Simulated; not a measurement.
# F8Ge8, PBE: a self-consistent calculation at fixed positions

Program: an electronic-structure code (development build), plane waves with its own PAW datasets. The cell is a known structure type with other elements put in, then strained and with its atoms displaced. It was generated, and needn't be a real material.

## Input

Lengths are in Å, energies in eV and positions fractional. Keys for the starting density, mixing and convergence are left out.

```yaml
crystal:
  lattice:
    - [10.429961, 0.098817, -0.124195]
    - [0.054406, 5.941787, 0.017545]
    - [-0.610209, 0.012382, 5.830078]
  atoms:
    - { symbol: F, position: [0.41823, 0.284986, 0.849132] }
    - { symbol: F, position: [0.091772, 0.769298, 0.666223] }
    - { symbol: F, position: [0.596314, 0.724744, 0.145881] }
    - { symbol: F, position: [0.904641, 0.209584, 0.335018] }
    - { symbol: Ge, position: [0.353884, 0.796568, 0.738882] }
    - { symbol: Ge, position: [0.140375, 0.292743, 0.740351] }
    - { symbol: Ge, position: [0.64983, 0.209385, 0.242133] }
    - { symbol: Ge, position: [0.856827, 0.715273, 0.269231] }
    - { symbol: Ge, position: [0.356915, 0.359996, 0.313554] }
    - { symbol: Ge, position: [0.143548, 0.886958, 0.159452] }
    - { symbol: Ge, position: [0.637528, 0.627014, 0.67415] }
    - { symbol: Ge, position: [0.858844, 0.118356, 0.846833] }
    - { symbol: F, position: [0.594621, 0.138813, 0.734532] }
    - { symbol: F, position: [0.907066, 0.626346, 0.767894] }
    - { symbol: F, position: [0.398399, 0.866216, 0.250243] }
    - { symbol: F, position: [0.094446, 0.372386, 0.25891] }
kpoints:
  mp_grid: { grid: [2, 3, 3], shift: [0.5, 0.0, 0.5] }
magnetization:
  spin_polarized: false
scf:
  occupations: { method: fermi_dirac }
  lower_state_search: "off"
hamiltonian:
  pseudopotentials: { kind: paw }
  xc: pbe
basis:
  ecutwfc: 420
```

## Result

- Free energy: -40809.6648 eV per cell, -2550.6041 eV per atom (its zero depends on the PAW datasets)
- Energy extrapolated to zero smearing: -40809.4826 eV per cell
- Valence electrons: 168
- k-points at the start of the run: 9
- Spin: not polarised

Electrons near each atom are the smooth valence density's integral over a sphere (radii in Å: F 0.96, Ge 1.40). The spheres may overlap, only waves up to 11 Å⁻¹ are summed, and the values aren't ionic charges.

| Atom | Electrons |
|---|---|
| F 1 | 6.54 |
| F 2 | 6.55 |
| F 3 | 6.54 |
| F 4 | 6.55 |
| Ge 5 | 12.13 |
| Ge 6 | 12.10 |
| Ge 7 | 12.11 |
| Ge 8 | 12.08 |
| Ge 9 | 12.13 |
| Ge 10 | 12.15 |
| Ge 11 | 12.13 |
| Ge 12 | 12.15 |
| F 13 | 6.53 |
| F 14 | 6.54 |
| F 15 | 6.54 |
| F 16 | 6.55 |

Long-wave Fourier components of the smooth valence density, as its integral over the cell times exp(-iG·r), in electrons:

| h k l | d, Å | Re | Im |
|---|---|---|---|
| 1 0 0 | 10.359 | 0.59 | 0.27 |
| 0 1 0 | 5.941 | 2.09 | -0.89 |
| 0 0 1 | 5.822 | 1.71 | -0.49 |
| 1 0 -1 | 5.347 | -0.21 | 1.35 |
| 1 1 0 | 5.197 | 3.13 | 0.20 |
| 2 0 0 | 5.179 | -1.00 | -0.29 |
| 1 -1 0 | 5.111 | 3.34 | -0.55 |
| 1 0 1 | 4.841 | 4.42 | 0.35 |
| 0 1 1 | 4.171 | 10.1 | -3.39 |
| 0 1 -1 | 4.145 | 15.5 | 0.82 |
| 2 0 -1 | 4.114 | -2.89 | -3.30 |
| 1 1 -1 | 3.983 | -3.50 | 0.37 |
| 1 -1 -1 | 3.966 | 7.25 | 1.29 |
| 2 1 0 | 3.942 | -7.70 | 1.90 |

This state isn't known to be the ground state.
